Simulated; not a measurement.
# Cs3WF6, a composed functional: a self-consistent calculation at fixed positions

Program: an electronic-structure code (development build), plane waves with its own PAW datasets. The cell is a known structure type with other elements put in, then strained and with its atoms displaced. It was generated, and needn't be a real material.

## Input

Lengths are in Å, energies in eV and positions fractional. Keys for the starting density, mixing and convergence are left out.

```yaml
crystal:
  lattice:
    - [-0.192413, 4.862186, 4.746536]
    - [4.56886, -0.002131, 4.556255]
    - [4.650671, 4.753715, -0.083942]
  atoms:
    - { symbol: Cs, position: [0.755912, 0.751678, 0.74379] }
    - { symbol: Cs, position: [0.261972, 0.246535, 0.239397] }
    - { symbol: Cs, position: [0.998944, 0.003813, 0.99732] }
    - { symbol: W, position: [0.500863, 0.488204, 0.496564] }
    - { symbol: F, position: [0.308017, 0.696979, 0.687151] }
    - { symbol: F, position: [0.690331, 0.319372, 0.685075] }
    - { symbol: F, position: [0.706491, 0.312299, 0.302788] }
    - { symbol: F, position: [0.293359, 0.689875, 0.307411] }
    - { symbol: F, position: [0.692897, 0.706559, 0.29075] }
    - { symbol: F, position: [0.30162, 0.312248, 0.695927] }
kpoints:
  mp_grid: { grid: [3, 4, 4], shift: [0.0, 0.0, 0.0] }
magnetization:
  spin_polarized: false
scf:
  occupations: { method: tetrahedron }
  lower_state_search: "off"
hamiltonian:
  pseudopotentials: { kind: paw }
  xc: { exchange: r2scan, correlation: pbe }
total_charge: 2
basis:
  ecutwfc: 500
```

## Result

- Free energy: -32333.8629 eV per cell, -3233.3863 eV per atom (its zero depends on the PAW datasets)
- Valence electrons: 81
- k-points at the start of the run: 26
- Spin: not polarised

Electrons near each atom are the smooth valence density's integral over a sphere (radii in Å: Cs 1.40, W 1.40, F 0.96). The spheres may overlap, only waves up to 11 Å⁻¹ are summed, and the values aren't ionic charges.

| Atom | Electrons |
|---|---|
| Cs 1 | 6.64 |
| Cs 2 | 6.64 |
| Cs 3 | 6.67 |
| W 4 | 14.12 |
| F 5 | 6.80 |
| F 6 | 6.83 |
| F 7 | 6.87 |
| F 8 | 6.79 |
| F 9 | 6.78 |
| F 10 | 6.86 |

Long-wave Fourier components of the smooth valence density, as its integral over the cell times exp(-iG·r), in electrons:

| h k l | d, Å | Re | Im |
|---|---|---|---|
| 1 0 0 | 5.658 | -17.6 | -0.02 |
| 0 0 1 | 5.490 | -17.9 | -0.58 |
| 0 1 0 | 5.359 | -18.4 | -0.23 |
| 1 1 1 | 5.356 | -18.5 | -0.81 |
| 1 0 1 | 4.807 | 20.4 | 0.20 |
| 0 1 1 | 4.699 | 20.7 | -0.08 |
| 1 1 0 | 4.687 | 20.1 | 0.85 |
| 1 0 -1 | 3.419 | 12.7 | 0.17 |
| 1 -1 0 | 3.398 | 13.1 | -0.59 |
| 2 1 1 | 3.392 | 12.5 | -1.83 |
| 1 1 2 | 3.324 | 12.9 | 1.27 |
| 0 1 -1 | 3.321 | 12.7 | 0.54 |
| 1 2 1 | 3.226 | 12.3 | 2.46 |
| 2 0 1 | 2.938 | -1.64 | 1.07 |

This state isn't known to be the ground state.
